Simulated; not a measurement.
# Zn2C2O5, r2SCAN: a self-consistent calculation at fixed positions

Program: an electronic-structure code (development build), plane waves with its own PAW datasets. The cell is a crystal's, with a point defect. It was generated, and needn't be a real material.

## Input

Lengths are in Å, energies in eV and positions fractional. Keys for the starting density, mixing and convergence are left out.

```yaml
crystal:
  lattice:
    - [4.674993, -0.067696, 0.037572]
    - [-2.396123, 4.005565, -0.002774]
    - [-2.316595, 1.377655, 4.929733]
  atoms:
    - { symbol: Zn, position: [0.997679, 0.00675, 0.997441] }
    - { symbol: Zn, position: [0.508241, 0.509779, 0.498434] }
    - { symbol: C, position: [0.251847, 0.752532, 0.7448] }
    - { symbol: C, position: [0.760972, 0.254684, 0.250395] }
    - { symbol: O, position: [0.516005, 0.740477, 0.743291] }
    - { symbol: O, position: [0.246571, 0.022119, 0.754541] }
    - { symbol: O, position: [0.959865, 0.45601, 0.75136] }
    - { symbol: O, position: [0.473378, 0.245297, 0.257846] }
    - { symbol: O, position: [0.750389, 0.973885, 0.253721] }
kpoints:
  mp_grid: { grid: [5, 5, 4], shift: [0.5, 0.5, 0.0] }
magnetization:
  spin_polarized: false
scf:
  occupations: { method: fermi_dirac }
  lower_state_search: "off"
hamiltonian:
  pseudopotentials: { kind: paw }
  xc: r2scan
total_charge: 2
basis:
  ecutwfc: 500
```

## Result

- Free energy: -10007.0333 eV per cell, -1111.8926 eV per atom (its zero depends on the PAW datasets)
- Energy extrapolated to zero smearing: -10006.9705 eV per cell
- Valence electrons: 60
- k-points at the start of the run: 51
- Spin: not polarised

Electrons near each atom are the smooth valence density's integral over a sphere (radii in Å: Zn 1.40, C 1.06, O 0.95). The spheres may overlap, only waves up to 11 Å⁻¹ are summed, and the values aren't ionic charges.

| Atom | Electrons |
|---|---|
| Zn 1 | 11.10 |
| Zn 2 | 11.17 |
| C 3 | 5.67 |
| C 4 | 4.61 |
| O 5 | 5.92 |
| O 6 | 5.88 |
| O 7 | 5.84 |
| O 8 | 5.75 |
| O 9 | 5.86 |

Long-wave Fourier components of the smooth valence density, as its integral over the cell times exp(-iG·r), in electrons:

| h k l | d, Å | Re | Im |
|---|---|---|---|
| 0 0 1 | 4.943 | -0.52 | 5.67 |
| 1 -1 -1 | 3.924 | 0.01 | 5.09 |
| 1 0 0 | 3.859 | -4.77 | 1.58 |
| 0 1 0 | 3.827 | 4.84 | -1.13 |
| 1 -1 0 | 3.590 | 11.6 | 0.78 |
| 0 1 1 | 3.512 | 6.48 | -5.68 |
| 1 0 -1 | 3.478 | 6.68 | -5.20 |
| 1 0 1 | 2.736 | 25.9 | 3.60 |
| 1 -1 -2 | 2.730 | 20.1 | -0.15 |
| 0 1 -1 | 2.698 | 24.9 | 3.05 |
| 0 0 2 | 2.471 | -6.99 | 0.80 |
| 1 -1 1 | 2.410 | -0.08 | -3.40 |
| 0 1 2 | 2.386 | -2.78 | 1.44 |
| 1 0 -2 | 2.357 | 3.46 | -0.28 |

This state isn't known to be the ground state.
